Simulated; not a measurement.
# Sm2Ir5, PBE: a self-consistent calculation at fixed positions

Program: an electronic-structure code (development build), plane waves with its own PAW datasets. The cell is a crystal's, with a point defect. It was generated, and needn't be a real material.

## Input

Lengths are in Å, energies in eV and positions fractional. Keys for the starting density, mixing and convergence are left out.

```yaml
crystal:
  lattice:
    - [3.875116, -0.008282, -3.893303]
    - [-0.000398, 3.950448, 0.007884]
    - [3.963982, 0.007486, 3.982169]
  atoms:
    - { symbol: Sm, position: [0.002235, 0.963795, 0.022105] }
    - { symbol: Sm, position: [0.504039, 0.014585, 0.491619] }
    - { symbol: Ir, position: [0.233439, 0.475074, 0.758312] }
    - { symbol: Ir, position: [0.751174, 0.503326, 0.273238] }
    - { symbol: Ir, position: [0.985076, 0.021996, 0.504734] }
    - { symbol: Ir, position: [0.487366, 0.955127, 0.998297] }
    - { symbol: Ir, position: [0.749966, 0.520365, 0.746097] }
kpoints:
  mp_grid: { grid: [4, 5, 3], shift: [0.5, 0.5, 0.0] }
magnetization:
  spin_polarized: false
scf:
  occupations: { method: fermi_dirac }
  lower_state_search: "off"
hamiltonian:
  pseudopotentials: { kind: paw }
  xc: pbe
basis:
  ecutwfc: 420
```

## Result

- Free energy: -76158.0549 eV per cell, -10879.7221 eV per atom (its zero depends on the PAW datasets)
- Energy extrapolated to zero smearing: -76157.4575 eV per cell
- Valence electrons: 117
- k-points at the start of the run: 30
- Spin: not polarised

Electrons near each atom are the smooth valence density's integral over a sphere (radii in Å: Sm 1.40, Ir 1.40). The spheres may overlap, only waves up to 11 Å⁻¹ are summed, and the values aren't ionic charges.

| Atom | Electrons |
|---|---|
| Sm 1 | 14.25 |
| Sm 2 | 14.27 |
| Ir 3 | 16.10 |
| Ir 4 | 16.18 |
| Ir 5 | 16.20 |
| Ir 6 | 16.07 |
| Ir 7 | 16.20 |

Long-wave Fourier components of the smooth valence density, as its integral over the cell times exp(-iG·r), in electrons:

| h k l | d, Å | Re | Im |
|---|---|---|---|
| 0 0 1 | 5.619 | -1.80 | 12.6 |
| 1 0 0 | 5.493 | 1.57 | 14.8 |
| 0 1 0 | 3.950 | 8.79 | 3.12 |
| 1 0 -1 | 3.937 | -14.9 | -5.80 |
| 1 0 1 | 3.919 | 9.26 | -4.82 |
| 0 1 1 | 3.236 | 1.45 | -4.54 |
| 0 1 -1 | 3.228 | -0.12 | 19.0 |
| 1 -1 0 | 3.212 | 1.76 | -8.67 |
| 1 1 0 | 3.203 | -3.87 | -11.9 |
| 0 0 2 | 2.809 | 6.93 | 1.51 |
| 1 -1 -1 | 2.794 | 7.16 | -0.66 |
| 1 1 -1 | 2.783 | 6.29 | 3.71 |
| 1 -1 1 | 2.783 | -11.8 | 1.43 |
| 1 1 1 | 2.782 | -10.7 | -3.87 |

This state isn't known to be the ground state.
